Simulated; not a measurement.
# Ni4H4Sn4Ce4, PBE: a self-consistent calculation at fixed positions

Program: an electronic-structure code (development build), plane waves with its own PAW datasets. The cell matches entry 1533267 of the Crystallography Open Database, at 0.974 times its volume per atom.

## Input

Lengths are in Å, energies in eV and positions fractional. Keys for the starting density, mixing and convergence are left out.

```yaml
crystal:
  lattice:
    - [7.175541, 0.0, 0.0]
    - [0.0, 8.373117, 0.0]
    - [0.0, 0.0, 4.360049]
  atoms:
    - { symbol: Ni, position: [0.7868, 0.8999, 0.233] }
    - { symbol: Ni, position: [0.2132, 0.1001, 0.733] }
    - { symbol: Ni, position: [0.7132, 0.3999, 0.733] }
    - { symbol: Ni, position: [0.2868, 0.6001, 0.233] }
    - { symbol: H, position: [0.4325, 0.0757, 0.768] }
    - { symbol: H, position: [0.5675, 0.9243, 0.268] }
    - { symbol: H, position: [0.0675, 0.5757, 0.268] }
    - { symbol: H, position: [0.9325, 0.4243, 0.768] }
    - { symbol: Sn, position: [0.6729, 0.5753, 0.259] }
    - { symbol: Sn, position: [0.3271, 0.4247, 0.759] }
    - { symbol: Sn, position: [0.8271, 0.0753, 0.759] }
    - { symbol: Sn, position: [0.1729, 0.9247, 0.259] }
    - { symbol: Ce, position: [0.01, 0.3063, 0.211] }
    - { symbol: Ce, position: [0.99, 0.6937, 0.711] }
    - { symbol: Ce, position: [0.49, 0.8063, 0.711] }
    - { symbol: Ce, position: [0.51, 0.1937, 0.211] }
kpoints:
  mp_grid: { grid: [3, 2, 4], shift: [0.0, 0.5, 0.0] }
magnetization:
  spin_polarized: false
scf:
  occupations: { method: fermi_dirac }
  lower_state_search: "off"
hamiltonian:
  pseudopotentials: { kind: paw }
  xc: pbe
basis:
  ecutwfc: 420
```

## Result

- Free energy: -73830.2238 eV per cell, -4614.3890 eV per atom (its zero depends on the PAW datasets)
- Energy extrapolated to zero smearing: -73829.8054 eV per cell
- Valence electrons: 180
- k-points at the start of the run: 6
- Spin: not polarised

Electrons near each atom are the smooth valence density's integral over a sphere (radii in Å: Ni 1.38, H 0.66, Sn 1.40, Ce 1.40). The spheres may overlap, only waves up to 11 Å⁻¹ are summed, and the values aren't ionic charges.

| Atom | Electrons |
|---|---|
| Ni 1 | 17.78 |
| Ni 2 | 17.78 |
| Ni 3 | 17.78 |
| Ni 4 | 17.78 |
| H 5 | 0.71 |
| H 6 | 0.71 |
| H 7 | 0.71 |
| H 8 | 0.71 |
| Sn 9 | 12.41 |
| Sn 10 | 12.41 |
| Sn 11 | 12.41 |
| Sn 12 | 12.41 |
| Ce 13 | 9.39 |
| Ce 14 | 9.39 |
| Ce 15 | 9.39 |
| Ce 16 | 9.39 |

Long-wave Fourier components of the smooth valence density, as its integral over the cell times exp(-iG·r), in electrons:

| h k l | d, Å | Re | Im |
|---|---|---|---|
| 1 1 0 | 5.449 | 16.5 | 0.00 |
| 1 -1 0 | 5.449 | 16.5 | 0.00 |
| 0 2 0 | 4.187 | 23.6 | 0.00 |
| 0 1 1 | 3.867 | 31.2 | -3.44 |
| 0 1 -1 | 3.867 | -31.2 | -3.44 |
| 1 2 0 | 3.616 | -27.6 | 0.00 |
| 1 -2 0 | 3.616 | 27.6 | 0.00 |
| 2 0 0 | 3.588 | -48.5 | 0.00 |
| 1 1 1 | 3.404 | 18.2 | 6.46 |
| 1 1 -1 | 3.404 | -18.2 | 6.46 |
| 1 -1 1 | 3.404 | 18.2 | 6.46 |
| 1 -1 -1 | 3.404 | -18.2 | 6.46 |
| 2 1 0 | 3.298 | -3.17 | 0.00 |
| 2 -1 0 | 3.298 | 3.17 | 0.00 |

This state isn't known to be the ground state.
